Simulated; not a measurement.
# F12In2Mn, revPBE: a self-consistent calculation at fixed positions

Program: an electronic-structure code (development build), plane waves with its own PAW datasets. The cell is a slab in vacuum. It was generated, and needn't be a real material.

## Input

Lengths are in Å, energies in eV and positions fractional. Keys for the starting density, mixing and convergence are left out.

```yaml
crystal:
  lattice:
    - [5.234389, 0.0, 0.0]
    - [-0.889934, 8.914876, 0.0]
    - [0.0, 0.0, 12.651607]
  atoms:
    - { symbol: F, position: [0.627856, 0.728312, 0.332993] }
    - { symbol: F, position: [0.777073, 0.482788, 0.124848] }
    - { symbol: F, position: [0.648879, 0.018285, 0.325529] }
    - { symbol: F, position: [0.784091, 0.210083, 0.15403] }
    - { symbol: In, position: [0.488558, 0.868856, 0.228092] }
    - { symbol: In, position: [0.93544, 0.360979, 0.235963] }
    - { symbol: F, position: [0.309273, 0.026497, 0.157643] }
    - { symbol: F, position: [0.114386, 0.194877, 0.314184] }
    - { symbol: Mn, position: [0.454026, 0.527423, 0.050065] }
    - { symbol: F, position: [0.346655, 0.707868, 0.159033] }
    - { symbol: F, position: [0.053716, 0.523634, 0.306343] }
    - { symbol: F, position: [0.713272, 0.860343, 0.120093] }
    - { symbol: F, position: [0.630641, 0.350409, 0.324149] }
    - { symbol: F, position: [0.172831, 0.81861, 0.308512] }
    - { symbol: F, position: [0.255526, 0.379434, 0.145655] }
kpoints:
  mp_grid: { grid: [4, 2, 1], shift: [0.5, 0.0, 0.0] }
magnetization:
  spin_polarized: true
scf:
  occupations: { method: fermi_dirac }
hamiltonian:
  pseudopotentials: { kind: paw }
  xc: revpbe
basis:
  ecutwfc: 420
```

## Result

- Free energy: -24812.2925 eV per cell, -1654.1528 eV per atom (its zero depends on the PAW datasets)
- Energy extrapolated to zero smearing: -24812.0862 eV per cell
- Valence electrons: 125
- k-points at the start of the run: 4
- Spin: collinear
- Total spin moment of the cell: about 1.0 μB

Electrons near each atom are the smooth valence density's integral over a sphere (radii in Å: F 0.96, In 1.40, Mn 1.40). The spheres may overlap, only waves up to 11 Å⁻¹ are summed, and the values aren't ionic charges. The spin moments are the program's own, from other spheres that don't overlap.

| Atom | Electrons | Spin moment, μB |
|---|---|---|
| F 1 | 6.53 | -0.47 |
| F 2 | 6.74 | 0.04 |
| F 3 | 6.56 | -0.41 |
| F 4 | 6.70 | -0.24 |
| In 5 | 12.91 | -0.12 |
| In 6 | 12.79 | -0.10 |
| F 7 | 6.57 | -0.39 |
| F 8 | 6.50 | -0.48 |
| Mn 9 | 13.75 | 3.94 |
| F 10 | 6.80 | -0.07 |
| F 11 | 6.72 | -0.24 |
| F 12 | 6.73 | -0.20 |
| F 13 | 6.59 | -0.38 |
| F 14 | 6.55 | -0.45 |
| F 15 | 6.72 | 0.02 |

Long-wave Fourier components of the smooth valence density, as its integral over the cell times exp(-iG·r), in electrons:

| h k l | d, Å | Re | Im |
|---|---|---|---|
| 0 0 1 | 12.652 | 24.5 | -99.5 |
| 0 1 0 | 8.915 | -13.5 | 1.86 |
| 0 1 1 | 7.287 | -13.5 | 5.57 |
| 0 1 -1 | 7.287 | -13.3 | -2.46 |
| 0 0 2 | 6.326 | -45.5 | -21.1 |
| 1 0 0 | 5.208 | -16.8 | 3.50 |
| 0 1 2 | 5.159 | -10.8 | 11.6 |
| 0 1 -2 | 5.159 | -10.5 | -5.22 |
| 1 0 1 | 4.816 | -10.6 | 4.22 |
| 1 0 -1 | 4.816 | -16.9 | -9.76 |
| 1 -1 0 | 4.705 | -14.3 | 22.8 |
| 0 2 0 | 4.457 | 4.57 | 22.2 |
| 1 -1 1 | 4.410 | 25.3 | 29.1 |
| 1 -1 -1 | 4.410 | -9.24 | -12.6 |

This state isn't known to be the ground state.
